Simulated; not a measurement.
# In2Sb4S8Cl2, r2SCAN: a self-consistent calculation at fixed positions

Program: an electronic-structure code (development build), plane waves with its own PAW datasets. The cell is a slab in vacuum. It was generated, and needn't be a real material.

## Input

Lengths are in Å, energies in eV and positions fractional. Keys for the starting density, mixing and convergence are left out.

```yaml
crystal:
  lattice:
    - [10.138293, 0.0, 0.0]
    - [4.17919, -10.567111, 0.0]
    - [0.0, 0.0, 20.24392336]
  atoms:
    - { symbol: In, position: [0.804257, 0.507145, 0.53798645] }
    - { symbol: In, position: [0.061778, 0.620389, 0.45194672] }
    - { symbol: Sb, position: [0.645853, 0.248015, 0.44894602] }
    - { symbol: Sb, position: [0.216348, 0.85043, 0.5405151] }
    - { symbol: Sb, position: [0.553582, 0.997267, 0.56598541] }
    - { symbol: Sb, position: [0.306753, 0.101706, 0.41987908] }
    - { symbol: S, position: [0.479758, 0.896564, 0.47957404] }
    - { symbol: S, position: [0.405387, 0.205885, 0.54330042] }
    - { symbol: S, position: [0.754852, 0.03139, 0.46624255] }
    - { symbol: S, position: [0.111929, 0.086516, 0.49799522] }
    - { symbol: S, position: [0.78517, 0.293946, 0.55762216] }
    - { symbol: S, position: [0.113938, 0.795165, 0.42542301] }
    - { symbol: Cl, position: [0.552483, 0.623988, 0.58012092] }
    - { symbol: Cl, position: [0.214337, 0.536844, 0.56111271] }
    - { symbol: S, position: [0.85421, 0.703625, 0.51990857] }
    - { symbol: S, position: [0.032844, 0.403232, 0.47123669] }
kpoints:
  mp_grid: { grid: [2, 2, 1], shift: [0.0, 0.0, 0.0] }
magnetization:
  spin_polarized: false
scf:
  occupations: { method: gaussian, width: 0.0192 }
  lower_state_search: "off"
hamiltonian:
  pseudopotentials: { kind: paw }
  xc: r2scan
efield:
  axis: 3
  dipole_correction: true
basis:
  ecutwfc: 500
```

## Result

- Free energy: -46633.1151 eV per cell, -2914.5697 eV per atom (its zero depends on the PAW datasets)
- Energy extrapolated to zero smearing: -46633.1151 eV per cell
- Valence electrons: 148
- k-points at the start of the run: 4
- Spin: not polarised

Electrons near each atom are the smooth valence density's integral over a sphere (radii in Å: In 1.40, Sb 1.40, S 1.32, Cl 1.28). The spheres may overlap, only waves up to 11 Å⁻¹ are summed, and the values aren't ionic charges.

| Atom | Electrons |
|---|---|
| In 1 | 11.34 |
| In 2 | 11.51 |
| Sb 3 | 12.87 |
| Sb 4 | 12.67 |
| Sb 5 | 13.03 |
| Sb 6 | 12.76 |
| S 7 | 5.25 |
| S 8 | 5.18 |
| S 9 | 5.22 |
| S 10 | 5.10 |
| S 11 | 5.08 |
| S 12 | 5.22 |
| Cl 13 | 6.16 |
| Cl 14 | 6.15 |
| S 15 | 5.29 |
| S 16 | 5.14 |

Long-wave Fourier components of the smooth valence density, as its integral over the cell times exp(-iG·r), in electrons:

| h k l | d, Å | Re | Im |
|---|---|---|---|
| 0 0 1 | 20.244 | -137 | 1.80 |
| 0 1 0 | 10.567 | 11.4 | 0.48 |
| 0 0 2 | 10.122 | 109 | -3.58 |
| 1 0 0 | 9.428 | -4.40 | -5.19 |
| 0 1 1 | 9.368 | -17.0 | -5.58 |
| 0 1 -1 | 9.368 | -2.98 | 4.19 |
| 1 1 0 | 8.831 | -13.6 | 0.42 |
| 1 0 1 | 8.546 | -3.41 | -3.07 |
| 1 0 -1 | 8.546 | 8.89 | 11.0 |
| 1 1 1 | 8.094 | 18.4 | 0.42 |
| 1 1 -1 | 8.094 | 6.40 | -1.28 |
| 0 1 2 | 7.310 | 18.9 | 9.23 |
| 0 1 -2 | 7.310 | -6.00 | -6.62 |
| 1 0 2 | 6.899 | 11.5 | 11.3 |

This state isn't known to be the ground state.
